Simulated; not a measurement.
# Pb2Au4, a composed functional: a self-consistent calculation at fixed positions

Program: an electronic-structure code (development build), plane waves with its own PAW datasets. The cell is strained, with displaced atoms. It was generated, and needn't be a real material.

## Input

Lengths are in Å, energies in eV and positions fractional. Keys for the starting density, mixing and convergence are left out.

```yaml
crystal:
  lattice:
    - [0.140344, 4.378797, 4.007345]
    - [4.173282, 0.149363, 3.998326]
    - [4.140479, 4.336974, 0.182166]
  atoms:
    - { symbol: Pb, position: [0.012795, 0.089359, 0.964917] }
    - { symbol: Pb, position: [0.309613, 0.260362, 0.257449] }
    - { symbol: Au, position: [0.691047, 0.644465, 0.441481] }
    - { symbol: Au, position: [0.096911, 0.653059, 0.597209] }
    - { symbol: Au, position: [0.703136, 0.597756, 0.10251] }
    - { symbol: Au, position: [0.64728, 0.037605, 0.630995] }
kpoints:
  mp_grid: { grid: [2, 2, 3], shift: [0, 0, 0] }
magnetization:
  spin_polarized: false
scf:
  occupations: { method: gaussian, width: 0.0119 }
hamiltonian:
  pseudopotentials: { kind: paw }
  xc: { preset: r2scan0, exx: 0.117 }
basis:
  ecutwfc: 500
```

## Result

The hybrid ran on the mesh above. Its free energy and density were then corrected to a 4×4×4 mesh, by adding the change that an r2SCAN run showed between the two meshes.

- Free energy: -76484.2811 eV per cell, -12747.3802 eV per atom (its zero depends on the PAW datasets)
- Valence electrons: 104
- k-points at the start of the run: 8
- Spin: not polarised

Electrons near each atom are the smooth valence density's integral over a sphere (radii in Å: Pb 1.40, Au 1.40). The spheres may overlap, only waves up to 11 Å⁻¹ are summed, and the values aren't ionic charges.

| Atom | Electrons |
|---|---|
| Pb 1 | 11.99 |
| Pb 2 | 11.93 |
| Au 3 | 18.28 |
| Au 4 | 18.02 |
| Au 5 | 18.43 |
| Au 6 | 17.96 |

Long-wave Fourier components of the smooth valence density, as its integral over the cell times exp(-iG·r), in electrons:

| h k l | d, Å | Re | Im |
|---|---|---|---|
| 1 1 1 | 4.900 | -10.8 | -15.6 |
| 1 0 0 | 4.678 | -0.10 | 22.1 |
| 0 1 0 | 4.674 | -7.75 | 14.1 |
| 0 0 1 | 4.610 | -15.4 | -2.74 |
| 1 0 1 | 4.279 | 8.14 | 7.72 |
| 0 1 1 | 4.083 | 0.36 | 2.34 |
| 1 1 0 | 3.906 | -18.3 | -0.04 |
| 1 1 2 | 2.990 | 26.4 | -8.45 |
| 2 1 1 | 2.953 | 9.31 | -19.9 |
| 1 -1 0 | 2.919 | 13.6 | -5.87 |
| 1 2 1 | 2.884 | 15.9 | -24.2 |
| 0 1 -1 | 2.821 | 5.23 | -26.0 |
| 1 0 -1 | 2.764 | 4.07 | -9.78 |
| 2 1 2 | 2.610 | 13.7 | -6.96 |

This state isn't known to be the ground state.
